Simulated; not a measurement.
# Cl6Bi2Ag2, a composed functional: a self-consistent calculation at fixed positions

Program: an electronic-structure code (development build), plane waves with its own PAW datasets. The cell is a known structure type with other elements put in, then strained and with its atoms displaced. It was generated, and needn't be a real material.

## Input

Lengths are in Å, energies in eV and positions fractional. Keys for the starting density, mixing and convergence are left out.

```yaml
crystal:
  lattice:
    - [0.099089, 6.93424, -0.270489]
    - [7.328674, 0.099089, -0.075421]
    - [3.770398, 3.719354, -5.427876]
  atoms:
    - { symbol: Cl, position: [0.239486, 0.252286, 0.962788] }
    - { symbol: Cl, position: [0.204929, 0.791314, 0.029576] }
    - { symbol: Cl, position: [0.843797, 0.812713, 0.952117] }
    - { symbol: Cl, position: [0.747753, 0.218154, 0.999882] }
    - { symbol: Bi, position: [0.752015, 0.215285, 0.519789] }
    - { symbol: Bi, position: [0.298765, 0.769845, 0.452505] }
    - { symbol: Ag, position: [0.523479, 0.51964, 0.9766] }
    - { symbol: Ag, position: [0.997646, 0.020248, 0.982563] }
    - { symbol: Cl, position: [0.305972, 0.32309, 0.390286] }
    - { symbol: Cl, position: [0.683834, 0.68175, 0.599973] }
kpoints:
  mp_grid: { grid: [2, 2, 2], shift: [0, 0, 0] }
magnetization:
  spin_polarized: false
scf:
  occupations: { method: fermi_dirac, width: 0.0248 }
hamiltonian:
  pseudopotentials: { kind: paw }
  xc: { exchange: pbe, correlation: pbe, exx: { coeff: 0.072 } }
basis:
  ecutwfc: 420
```

## Result

The hybrid ran on the mesh above. Its free energy and density were then corrected to a 3×3×4 mesh, by adding the change that a PBE run showed between the two meshes.

- Free energy: -46451.9833 eV per cell, -4645.1983 eV per atom (its zero depends on the PAW datasets)
- Valence electrons: 110
- k-points at the start of the run: 8
- Spin: not polarised

Electrons near each atom are the smooth valence density's integral over a sphere (radii in Å: Cl 1.28, Bi 1.40, Ag 1.40). The spheres may overlap, only waves up to 11 Å⁻¹ are summed, and the values aren't ionic charges.

| Atom | Electrons |
|---|---|
| Cl 1 | 6.21 |
| Cl 2 | 6.28 |
| Cl 3 | 6.42 |
| Cl 4 | 6.28 |
| Bi 5 | 12.45 |
| Bi 6 | 12.45 |
| Ag 7 | 18.58 |
| Ag 8 | 18.76 |
| Cl 9 | 6.29 |
| Cl 10 | 6.47 |

Long-wave Fourier components of the smooth valence density, as its integral over the cell times exp(-iG·r), in electrons:

| h k l | d, Å | Re | Im |
|---|---|---|---|
| 0 1 1 | 6.061 | 3.97 | -0.94 |
| 1 0 1 | 5.990 | -1.07 | 2.01 |
| 0 1 0 | 5.951 | 3.88 | -0.32 |
| 1 0 0 | 5.579 | -2.54 | 2.35 |
| 0 0 1 | 5.242 | 22.8 | 3.86 |
| 1 1 1 | 5.097 | 21.6 | 1.27 |
| 1 -1 0 | 4.964 | 21.5 | 4.60 |
| 1 1 2 | 3.790 | 40.2 | 1.24 |
| 1 -1 1 | 3.683 | 39.4 | 3.72 |
| 0 2 1 | 3.663 | 39.2 | 2.15 |
| 1 1 0 | 3.533 | 40.4 | -3.00 |
| 1 -1 -1 | 3.531 | 38.1 | -11.9 |
| 2 0 1 | 3.458 | 38.2 | -3.40 |
| 1 0 2 | 3.221 | 12.0 | 2.26 |

This state isn't known to be the ground state.
